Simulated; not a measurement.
# Pt3Zn, a composed functional: a self-consistent calculation at fixed positions

Program: an electronic-structure code (development build), plane waves with its own PAW datasets. The cell is strained, with displaced atoms. It was generated, and needn't be a real material.

## Input

Lengths are in Å, energies in eV and positions fractional. Keys for the starting density, mixing and convergence are left out.

```yaml
crystal:
  lattice:
    - [3.921995, 0.075703, -0.027881]
    - [0.075703, 3.948884, 0.103629]
    - [-0.027881, 0.103629, 3.933287]
  atoms:
    - { symbol: Pt, position: [0.945538, 0.516027, 0.48421] }
    - { symbol: Pt, position: [0.462077, 0.057518, 0.476256] }
    - { symbol: Pt, position: [0.497514, 0.491535, 0.943005] }
    - { symbol: Zn, position: [0.954397, 0.975782, 0.043662] }
kpoints:
  mp_grid: { grid: [3, 3, 3], shift: [0, 0, 0] }
magnetization:
  spin_polarized: false
scf:
  occupations: { method: fermi_dirac }
hamiltonian:
  pseudopotentials: { kind: paw }
  xc:
    exchange: pbe
    correlation: pbe
    exx: { coeff: 0.403, omega: 0.278 }
basis:
  ecutwfc: 420
```

## Result

The hybrid ran on the mesh above. Its free energy and density were then corrected to a 5×5×5 mesh, by adding the change that a PBE run showed between the two meshes.

- Free energy: -40899.6526 eV per cell, -10224.9132 eV per atom (its zero depends on the PAW datasets)
- Valence electrons: 66
- k-points at the start of the run: 14
- Spin: not polarised

Electrons near each atom are the smooth valence density's integral over a sphere (radii in Å: Pt 1.40, Zn 1.40). The spheres may overlap, only waves up to 11 Å⁻¹ are summed, and the values aren't ionic charges.

| Atom | Electrons |
|---|---|
| Pt 1 | 17.16 |
| Pt 2 | 17.15 |
| Pt 3 | 17.16 |
| Zn 4 | 11.41 |

Long-wave Fourier components of the smooth valence density, as its integral over the cell times exp(-iG·r), in electrons:

| h k l | d, Å | Re | Im |
|---|---|---|---|
| 0 1 0 | 3.942 | -4.62 | -2.61 |
| 0 0 1 | 3.929 | -4.71 | -1.26 |
| 1 0 0 | 3.920 | -4.49 | 3.82 |
| 0 1 1 | 2.860 | -1.13 | -3.00 |
| 1 1 0 | 2.836 | -2.55 | 3.01 |
| 1 0 -1 | 2.797 | -2.45 | 6.23 |
| 1 0 1 | 2.753 | -1.04 | -4.06 |
| 1 -1 0 | 2.727 | 0.70 | -9.15 |
| 0 1 -1 | 2.712 | -1.08 | 9.12 |
| 1 1 1 | 2.329 | 30.2 | 7.44 |
| 1 -1 -1 | 2.292 | 28.4 | 5.89 |
| 1 1 -1 | 2.271 | 28.0 | 1.42 |
| 1 -1 1 | 2.192 | 25.6 | 10.2 |
| 0 2 0 | 1.971 | 23.0 | -2.80 |

This state isn't known to be the ground state.
